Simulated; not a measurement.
# Cd2Ru4, a composed functional: a self-consistent calculation at fixed positions

Program: an electronic-structure code (development build), plane waves with its own PAW datasets. The cell is a known structure type with other elements put in, at an estimated volume. It was generated, and needn't be a real material.

## Input

Lengths are in Å, energies in eV and positions fractional. Keys for the starting density, mixing and convergence are left out.

```yaml
crystal:
  lattice:
    - [0.0, 3.65383406, 3.65383406]
    - [3.65383406, 0.0, 3.65383406]
    - [3.65383406, 3.65383406, 0.0]
  atoms:
    - { symbol: Cd, position: [0.0, 0.0, 0.0] }
    - { symbol: Cd, position: [0.25, 0.25, 0.25] }
    - { symbol: Ru, position: [0.625, 0.625, 0.625] }
    - { symbol: Ru, position: [0.125, 0.625, 0.625] }
    - { symbol: Ru, position: [0.625, 0.625, 0.125] }
    - { symbol: Ru, position: [0.625, 0.125, 0.625] }
kpoints:
  mp_grid: { grid: [4, 4, 4], shift: [0.0, 0.0, 0.0] }
magnetization:
  spin_polarized: false
scf:
  occupations: { method: fermi_dirac }
  lower_state_search: "off"
hamiltonian:
  pseudopotentials: { kind: paw }
  xc: { exchange: r2scan, correlation: pbe }
basis:
  ecutwfc: 500
```

## Result

- Free energy: -40093.5183 eV per cell, -6682.2530 eV per atom (its zero depends on the PAW datasets)
- Energy extrapolated to zero smearing: -40093.3740 eV per cell
- Valence electrons: 104
- k-points at the start of the run: 8
- Spin: not polarised

Electrons near each atom are the smooth valence density's integral over a sphere (radii in Å: Cd 1.40, Ru 1.40). The spheres may overlap, only waves up to 11 Å⁻¹ are summed, and the values aren't ionic charges.

| Atom | Electrons |
|---|---|
| Cd 1 | 18.78 |
| Cd 2 | 18.78 |
| Ru 3 | 15.32 |
| Ru 4 | 15.32 |
| Ru 5 | 15.32 |
| Ru 6 | 15.32 |

Long-wave Fourier components of the smooth valence density, as its integral over the cell times exp(-iG·r), in electrons:

| h k l | d, Å | Re | Im |
|---|---|---|---|
| 0 0 1 | 4.219 | -1.18 | 1.18 |
| 0 1 0 | 4.219 | -1.18 | 1.18 |
| 1 0 0 | 4.219 | -1.18 | 1.18 |
| 1 1 1 | 4.219 | -1.18 | -1.18 |
| 0 1 -1 | 2.584 | 24.0 | 0.00 |
| 1 0 -1 | 2.584 | 24.0 | 0.00 |
| 1 1 2 | 2.584 | 24.0 | 0.00 |
| 1 2 1 | 2.584 | 24.0 | 0.00 |
| 1 -1 0 | 2.584 | 24.0 | 0.00 |
| 2 1 1 | 2.584 | 24.0 | 0.00 |
| 0 1 2 | 2.203 | 19.8 | 19.8 |
| 0 2 1 | 2.203 | 19.8 | 19.8 |
| 1 0 2 | 2.203 | 19.8 | 19.8 |
| 1 1 -1 | 2.203 | 19.8 | -19.8 |

This state isn't known to be the ground state.
